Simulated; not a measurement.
# CrCaF6, r2SCAN: a self-consistent calculation at fixed positions

Program: an electronic-structure code (development build), plane waves with its own PAW datasets. The cell is strained, with displaced atoms. It was generated, and needn't be a real material.

## Input

Lengths are in Å, energies in eV and positions fractional. Keys for the starting density, mixing and convergence are left out.

```yaml
crystal:
  lattice:
    - [2.586343, 4.518553, 0.022447]
    - [-2.557476, 4.501887, 0.025533]
    - [-0.012351, -2.982322, 4.562997]
  atoms:
    - { symbol: Cr, position: [0.997488, 0.979843, 0.992484] }
    - { symbol: Ca, position: [0.501556, 0.4912, 0.484009] }
    - { symbol: F, position: [0.211585, 0.615059, 0.762712] }
    - { symbol: F, position: [0.901236, 0.24125, 0.782535] }
    - { symbol: F, position: [0.631293, 0.935865, 0.769014] }
    - { symbol: F, position: [0.776826, 0.372903, 0.214234] }
    - { symbol: F, position: [0.080849, 0.79982, 0.251753] }
    - { symbol: F, position: [0.351451, 0.098953, 0.233889] }
kpoints:
  mp_grid: { grid: [4, 4, 4], shift: [0.5, 0.5, 0.0] }
magnetization:
  spin_polarized: false
scf:
  occupations: { method: fermi_dirac }
  lower_state_search: "off"
hamiltonian:
  pseudopotentials: { kind: paw }
  xc: r2scan
basis:
  ecutwfc: 500
```

## Result

- Free energy: -10070.2490 eV per cell, -1258.7811 eV per atom (its zero depends on the PAW datasets)
- Energy extrapolated to zero smearing: -10070.0650 eV per cell
- Valence electrons: 66
- k-points at the start of the run: 32
- Spin: not polarised

Electrons near each atom are the smooth valence density's integral over a sphere (radii in Å: Cr 1.40, Ca 1.40, F 0.96). The spheres may overlap, only waves up to 11 Å⁻¹ are summed, and the values aren't ionic charges.

| Atom | Electrons |
|---|---|
| Cr 1 | 14.92 |
| Ca 2 | 8.66 |
| F 3 | 6.73 |
| F 4 | 6.74 |
| F 5 | 6.75 |
| F 6 | 6.74 |
| F 7 | 6.76 |
| F 8 | 6.75 |

Long-wave Fourier components of the smooth valence density, as its integral over the cell times exp(-iG·r), in electrons:

| h k l | d, Å | Re | Im |
|---|---|---|---|
| 0 0 1 | 4.579 | 8.39 | -0.25 |
| 1 1 -1 | 4.271 | 10.1 | 0.95 |
| 1 0 0 | 4.265 | 8.91 | 0.52 |
| 0 1 0 | 4.246 | 7.72 | -0.94 |
| 1 1 0 | 3.788 | 20.0 | 2.21 |
| 1 0 -1 | 3.745 | 21.1 | 1.07 |
| 0 1 -1 | 3.727 | 18.9 | -0.18 |
| 1 0 1 | 2.731 | 10.6 | 2.03 |
| 0 1 1 | 2.728 | 11.4 | -0.55 |
| 1 1 -2 | 2.718 | 13.0 | -1.76 |
| 2 1 -1 | 2.603 | 0.45 | 0.33 |
| 1 2 -1 | 2.588 | -2.05 | 2.85 |
| 1 -1 0 | 2.572 | -0.56 | -2.21 |
| 1 1 1 | 2.357 | -0.95 | -1.26 |

This state isn't known to be the ground state.
